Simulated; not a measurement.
# F6Cs2KCr, PBE +U: a self-consistent calculation at fixed positions

Program: an electronic-structure code (development build), plane waves with its own PAW datasets. The cell is a known structure type with other elements put in, then strained and with its atoms displaced. It was generated, and needn't be a real material.

## Input

Lengths are in Å, energies in eV and positions fractional. Keys for the starting density, mixing and convergence are left out.

```yaml
crystal:
  lattice:
    - [-0.006124, 4.521371, 4.570366]
    - [4.472391, 0.023735, 4.540507]
    - [4.490769, 4.50989, 0.005358]
  atoms:
    - { symbol: F, position: [0.783386, 0.220144, 0.227038] }
    - { symbol: F, position: [0.211442, 0.781574, 0.223356] }
    - { symbol: F, position: [0.226505, 0.773223, 0.7873] }
    - { symbol: F, position: [0.785252, 0.220479, 0.777159] }
    - { symbol: F, position: [0.215822, 0.223369, 0.782574] }
    - { symbol: F, position: [0.77906, 0.779211, 0.21782] }
    - { symbol: Cs, position: [0.250196, 0.258032, 0.24478] }
    - { symbol: Cs, position: [0.754376, 0.750635, 0.749684] }
    - { symbol: K, position: [0.499685, 0.495495, 0.502288] }
    - { symbol: Cr, position: [0.996967, 2.6e-05, 0.00697], spin: -0.84 }
kpoints:
  mp_grid: { grid: [4, 4, 4], shift: [0.5, 0.5, 0.0] }
magnetization:
  spin_polarized: true
scf:
  occupations: { method: fermi_dirac }
hamiltonian:
  pseudopotentials: { kind: paw }
  xc: pbe
  hubbard:
    projectors: all-electron-ortho-atomic
    sites: [{ species: Cr, l: d, u: 5.86, j: 0.69 }]
basis:
  ecutwfc: 420
```

## Result

- Free energy: -21116.5010 eV per cell, -2111.6501 eV per atom (its zero depends on the PAW datasets)
- Valence electrons: 83
- Spin: collinear
- Total spin moment of the cell: about -3.0 μB

Electrons near each atom are the smooth valence density's integral over a sphere (radii in Å: F 0.96, Cs 1.40, K 1.40, Cr 1.40). The spheres may overlap, only waves up to 11 Å⁻¹ are summed, and the values aren't ionic charges. The spin moments are the program's own, from other spheres that don't overlap.

| Atom | Electrons | Spin moment, μB |
|---|---|---|
| F 1 | 6.71 | 0.00 |
| F 2 | 6.72 | -0.01 |
| F 3 | 6.71 | 0.00 |
| F 4 | 6.71 | 0.00 |
| F 5 | 6.70 | 0.00 |
| F 6 | 6.71 | 0.00 |
| Cs 7 | 6.70 | 0.00 |
| Cs 8 | 6.70 | 0.00 |
| K 9 | 7.92 | 0.00 |
| Cr 10 | 13.61 | -2.42 |

Eigenvalues of the Hubbard occupation matrices (spin up; spin down):

- Cr 10 3d: 0.06 0.07 0.07 0.19 0.20; 0.23 0.24 0.98 0.98 0.98

Long-wave Fourier components of the smooth valence density, as its integral over the cell times exp(-iG·r), in electrons:

| h k l | d, Å | Re | Im |
|---|---|---|---|
| 1 0 0 | 5.230 | 12.7 | 0.20 |
| 1 1 1 | 5.220 | 11.8 | -0.49 |
| 0 0 1 | 5.212 | 12.1 | -0.50 |
| 0 1 0 | 5.184 | 11.3 | -0.19 |
| 1 1 0 | 4.553 | 20.8 | 0.68 |
| 1 0 1 | 4.504 | 20.9 | -1.28 |
| 0 1 1 | 4.485 | 20.7 | -0.22 |
| 2 1 1 | 3.214 | 12.1 | -1.59 |
| 1 0 -1 | 3.204 | 11.8 | 0.27 |
| 0 1 -1 | 3.189 | 11.6 | 1.22 |
| 1 2 1 | 3.186 | 11.4 | -0.01 |
| 1 1 2 | 3.182 | 11.7 | 0.44 |
| 1 -1 0 | 3.173 | 11.7 | 0.78 |
| 2 1 0 | 2.748 | 3.05 | 0.00 |

This state isn't known to be the ground state.
